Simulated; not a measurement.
# TeRe4S6, PBE: a self-consistent calculation at fixed positions

Program: an electronic-structure code (development build), plane waves with its own PAW datasets. The system is an isolated atom, molecule or cluster in a periodic box.

## Input

Lengths are in Å, energies in eV and positions fractional. Keys for the starting density, mixing and convergence are left out.

```yaml
crystal:
  lattice:
    - [17.567303, 0.0, 0.0]
    - [0.0, 15.262741, 0.0]
    - [0.0, 0.0, 19.344117]
  atoms:
    - { symbol: Te, position: [0.446685616, 0.410075345, 0.465800556] }
    - { symbol: Re, position: [0.556366965, 0.503628225, 0.393099022], spin: 2 }
    - { symbol: S, position: [0.511274452, 0.440929549, 0.295365197] }
    - { symbol: S, position: [0.480461187, 0.625651859, 0.411573992] }
    - { symbol: S, position: [0.67476061, 0.556312309, 0.36318046] }
    - { symbol: Re, position: [0.473503407, 0.463002979, 0.60127654], spin: 2 }
    - { symbol: Re, position: [0.462953003, 0.579635279, 0.298145537], spin: 2 }
    - { symbol: S, position: [0.372846489, 0.374348141, 0.634752288] }
    - { symbol: S, position: [0.415443166, 0.597880622, 0.575442405] }
    - { symbol: Re, position: [0.32523939, 0.515051783, 0.636274213], spin: 2 }
    - { symbol: S, position: [0.538668539, 0.491719918, 0.704634803] }
kpoints:
  mp_grid: { grid: [1, 1, 1], shift: [0.0, 0.0, 0.0] }
magnetization:
  spin_polarized: true
scf:
  occupations: { method: fermi_dirac }
hamiltonian:
  pseudopotentials: { kind: paw }
  xc: pbe
basis:
  ecutwfc: 420
```

## Result

- Free energy: -55852.3090 eV per cell, -5077.4826 eV per atom (its zero depends on the PAW datasets)
- Energy extrapolated to zero smearing: -55852.1075 eV per cell
- Valence electrons: 112
- k-points at the start of the run: 1
- Spin: collinear
- Total spin moment of the cell: about 7.1 μB

Electrons near each atom are the smooth valence density's integral over a sphere (radii in Å: Te 1.40, Re 1.40, S 1.32). The spheres may overlap, only waves up to 11 Å⁻¹ are summed, and the values aren't ionic charges. The spin moments are the program's own, from other spheres that don't overlap.

| Atom | Electrons | Spin moment, μB |
|---|---|---|
| Te 1 | 14.06 | 0.03 |
| Re 2 | 13.65 | -0.19 |
| S 3 | 5.46 | 0.04 |
| S 4 | 5.38 | 0.07 |
| S 5 | 5.15 | 0.06 |
| Re 6 | 13.52 | -0.06 |
| Re 7 | 13.44 | 1.79 |
| S 8 | 5.39 | 0.03 |
| S 9 | 5.33 | 0.06 |
| Re 10 | 13.37 | 1.95 |
| S 11 | 5.11 | 0.06 |

Long-wave Fourier components of the smooth valence density, as its integral over the cell times exp(-iG·r), in electrons:

| h k l | d, Å | Re | Im |
|---|---|---|---|
| 0 0 1 | 19.344 | -74.1 | -7.09 |
| 1 0 0 | 17.567 | -93.2 | -19.5 |
| 0 1 0 | 15.263 | -98.8 | -0.14 |
| 1 0 1 | 13.005 | 78.6 | 25.6 |
| 1 0 -1 | 13.005 | 44.6 | 3.14 |
| 0 1 1 | 11.982 | 74.3 | 8.40 |
| 0 1 -1 | 11.982 | 55.6 | -2.12 |
| 1 1 0 | 11.522 | 78.9 | 17.0 |
| 1 -1 0 | 11.522 | 84.8 | 15.2 |
| 1 1 1 | 9.899 | -74.4 | -25.0 |
| 1 1 -1 | 9.899 | -27.0 | -5.61 |
| 1 -1 1 | 9.899 | -64.3 | -16.7 |
| 1 -1 -1 | 9.899 | -49.1 | 0.08 |
| 0 0 2 | 9.672 | 2.37 | 1.24 |

This state isn't known to be the ground state.
